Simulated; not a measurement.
# LaS2Tl, a composed functional: a self-consistent calculation at fixed positions

Program: an electronic-structure code (development build), plane waves with its own PAW datasets. The cell is a known structure type with other elements put in, then strained and with its atoms displaced. It was generated, and needn't be a real material.

## Input

Lengths are in Å, energies in eV and positions fractional. Keys for the starting density, mixing and convergence are left out.

```yaml
crystal:
  lattice:
    - [4.117369, -0.000691, 0.005621]
    - [-2.059283, 3.53759, -0.007156]
    - [-2.048883, 1.170499, 7.296953]
  atoms:
    - { symbol: La, position: [0.531429, 0.479195, 0.493143] }
    - { symbol: S, position: [0.24952, 0.808513, 0.704091] }
    - { symbol: S, position: [0.786541, 0.277427, 0.31141] }
    - { symbol: Tl, position: [0.991641, 0.003855, 0.991519] }
kpoints:
  mp_grid: { grid: [5, 5, 3], shift: [0.0, 0.5, 0.0] }
magnetization:
  spin_polarized: false
scf:
  occupations: { method: fermi_dirac }
  lower_state_search: "off"
hamiltonian:
  pseudopotentials: { kind: paw }
  xc: { exchange: rpbe, correlation: pbe }
basis:
  ecutwfc: 420
```

## Result

- Free energy: -19535.1429 eV per cell, -4883.7857 eV per atom (its zero depends on the PAW datasets)
- Energy extrapolated to zero smearing: -19535.1429 eV per cell
- Valence electrons: 36
- k-points at the start of the run: 38
- Spin: not polarised

Electrons near each atom are the smooth valence density's integral over a sphere (radii in Å: La 1.40, S 1.32, Tl 1.40). The spheres may overlap, only waves up to 11 Å⁻¹ are summed, and the values aren't ionic charges.

| Atom | Electrons |
|---|---|
| La 1 | 8.42 |
| S 2 | 5.42 |
| S 3 | 5.52 |
| Tl 4 | 11.17 |

Long-wave Fourier components of the smooth valence density, as its integral over the cell times exp(-iG·r), in electrons:

| h k l | d, Å | Re | Im |
|---|---|---|---|
| 0 0 1 | 7.301 | -1.10 | 0.40 |
| 0 0 2 | 3.651 | 8.09 | 1.88 |
| 1 0 0 | 3.513 | 3.84 | 1.34 |
| 1 -1 -1 | 3.511 | 4.15 | 2.24 |
| 0 1 0 | 3.493 | 3.64 | -1.08 |
| 1 -1 0 | 3.388 | 6.09 | -2.01 |
| 1 0 -1 | 3.383 | 6.17 | -0.77 |
| 0 1 1 | 3.364 | 6.55 | 3.05 |
| 1 0 1 | 2.985 | 15.6 | -0.70 |
| 1 -1 -2 | 2.979 | 15.2 | -0.54 |
| 0 1 -1 | 2.975 | 15.6 | -1.25 |
| 1 -1 1 | 2.767 | 5.35 | 2.11 |
| 1 0 -2 | 2.760 | 5.45 | 0.61 |
| 0 1 2 | 2.749 | 5.23 | -1.18 |

This state isn't known to be the ground state.
